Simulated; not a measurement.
# F6HfV, PBEsol with spin-orbit coupling: a self-consistent calculation at fixed positions

Program: an electronic-structure code (development build), plane waves with its own PAW datasets. The cell is a known structure type with other elements put in, at an estimated volume. It was generated, and needn't be a real material.

## Input

Lengths are in Å, energies in eV and positions fractional. Keys for the starting density, mixing and convergence are left out.

```yaml
crystal:
  lattice:
    - [0.0, 4.124757, 4.124757]
    - [4.124757, 0.0, 4.124757]
    - [4.124757, 4.124757, 0.0]
  atoms:
    - { symbol: F, position: [0.24575, 0.75425, 0.24575] }
    - { symbol: F, position: [0.24575, 0.75425, 0.75425] }
    - { symbol: F, position: [0.75425, 0.24575, 0.75425] }
    - { symbol: F, position: [0.75425, 0.24575, 0.24575] }
    - { symbol: F, position: [0.24575, 0.24575, 0.75425] }
    - { symbol: F, position: [0.75425, 0.75425, 0.24575] }
    - { symbol: Hf, position: [0.0, 0.0, 0.0] }
    - { symbol: V, position: [0.5, 0.5, 0.5] }
kpoints:
  mp_grid: { grid: [4, 4, 4], shift: [0.0, 0.0, 0.0] }
magnetization:
  noncollinear: true
  spin_orbit: true
scf:
  occupations: { method: gaussian, width: 0.0147 }
hamiltonian:
  pseudopotentials: { kind: paw_fr }
  xc: pbesol
basis:
  ecutwfc: 420
```

## Result

- Free energy: -23311.6632 eV per cell, -2913.9579 eV per atom (its zero depends on the PAW datasets)
- Energy extrapolated to zero smearing: -23311.6616 eV per cell
- Valence electrons: 81
- k-points at the start of the run: 8
- Spin: spinor wavefunctions, with every site's spin moment under 0.01 μB

Electrons near each atom are the smooth valence density's integral over a sphere (radii in Å: F 0.96, Hf 1.40, V 1.40). The spheres may overlap, only waves up to 11 Å⁻¹ are summed, and the values aren't ionic charges.

| Atom | Electrons |
|---|---|
| F 1 | 6.73 |
| F 2 | 6.73 |
| F 3 | 6.73 |
| F 4 | 6.73 |
| F 5 | 6.73 |
| F 6 | 6.73 |
| Hf 7 | 24.39 |
| V 8 | 12.06 |

Long-wave Fourier components of the smooth valence density, as its integral over the cell times exp(-iG·r), in electrons:

| h k l | d, Å | Re | Im |
|---|---|---|---|
| 0 0 1 | 4.763 | 11.9 | 0.00 |
| 0 1 0 | 4.763 | 11.9 | 0.00 |
| 1 0 0 | 4.763 | 11.9 | 0.00 |
| 1 1 1 | 4.763 | 11.9 | 0.00 |
| 0 1 1 | 4.125 | 42.5 | 0.00 |
| 1 0 1 | 4.125 | 42.5 | 0.00 |
| 1 1 0 | 4.125 | 42.5 | 0.00 |
| 0 1 -1 | 2.917 | 14.4 | 0.00 |
| 1 0 -1 | 2.917 | 14.4 | 0.00 |
| 1 1 2 | 2.917 | 14.4 | 0.00 |
| 1 -1 0 | 2.917 | 14.4 | 0.00 |
| 1 2 1 | 2.917 | 14.4 | 0.00 |
| 2 1 1 | 2.917 | 14.4 | 0.00 |
| 0 1 2 | 2.487 | 7.68 | 0.00 |

A later search on this cell and these settings reached a state 224 meV per atom lower, so the state above isn't the ground state.
